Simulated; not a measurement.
# NCu3, a composed functional: a self-consistent calculation at fixed positions

Program: an electronic-structure code (development build), plane waves with its own PAW datasets. The cell matches entry 1536894 of the Crystallography Open Database, at 0.992 times its volume per atom.

## Input

Lengths are in Å, energies in eV and positions fractional. Keys for the starting density, mixing and convergence are left out.

```yaml
crystal:
  lattice:
    - [3.80318254, 0.0, 0.0]
    - [0.0, 3.80318254, 0.0]
    - [0.0, 0.0, 3.80318254]
  atoms:
    - { symbol: "N", position: [0.0, 0.0, 0.0], spin: 0.0 }
    - { symbol: Cu, position: [0.5, 0.0, 0.0], spin: 1.0 }
    - { symbol: Cu, position: [0.0, 0.5, 0.0], spin: 1.0 }
    - { symbol: Cu, position: [0.0, 0.0, 0.5], spin: 1.0 }
kpoints:
  mp_grid: { grid: [3, 3, 3], shift: [0, 0, 0] }
magnetization:
  spin_polarized: true
scf:
  occupations: { method: gaussian, width: 0.1147 }
hamiltonian:
  pseudopotentials: { kind: paw }
  xc:
    exchange: pbe
    correlation: pbe
    exx: { coeff: 0.361, omega: 0.211 }
basis:
  ecutwfc: 420
```

## Result

The hybrid ran on the mesh above. Its free energy and density were then corrected to a 5×5×5 mesh, by adding the change that a PBE run showed between the two meshes.

- Free energy: -20254.5745 eV per cell, -5063.6436 eV per atom (its zero depends on the PAW datasets)
- Valence electrons: 62
- k-points at the start of the run: 4
- Spin: collinear, with every site's spin moment under 0.01 μB

Electrons near each atom are the smooth valence density's integral over a sphere (radii in Å: N 1.02, Cu 1.40). The spheres may overlap, only waves up to 11 Å⁻¹ are summed, and the values aren't ionic charges.

| Atom | Electrons |
|---|---|
| N 1 | 5.14 |
| Cu 2 | 19.14 |
| Cu 3 | 19.14 |
| Cu 4 | 19.14 |

Long-wave Fourier components of the smooth valence density, as its integral over the cell times exp(-iG·r), in electrons:

| h k l | d, Å | Re | Im |
|---|---|---|---|
| 0 0 1 | 3.803 | 19.9 | 0.00 |
| 0 1 0 | 3.803 | 19.9 | 0.00 |
| 1 0 0 | 3.803 | 19.9 | 0.00 |
| 0 1 1 | 2.689 | -10.8 | 0.00 |
| 0 1 -1 | 2.689 | -10.8 | 0.00 |
| 1 0 1 | 2.689 | -10.8 | 0.00 |
| 1 0 -1 | 2.689 | -10.8 | 0.00 |
| 1 1 0 | 2.689 | -10.8 | 0.00 |
| 1 -1 0 | 2.689 | -10.8 | 0.00 |
| 1 1 1 | 2.196 | -34.5 | 0.00 |
| 1 1 -1 | 2.196 | -34.5 | 0.00 |
| 1 -1 1 | 2.196 | -34.5 | 0.00 |
| 1 -1 -1 | 2.196 | -34.5 | 0.00 |
| 0 0 2 | 1.902 | 34.9 | 0.00 |

This state isn't known to be the ground state.
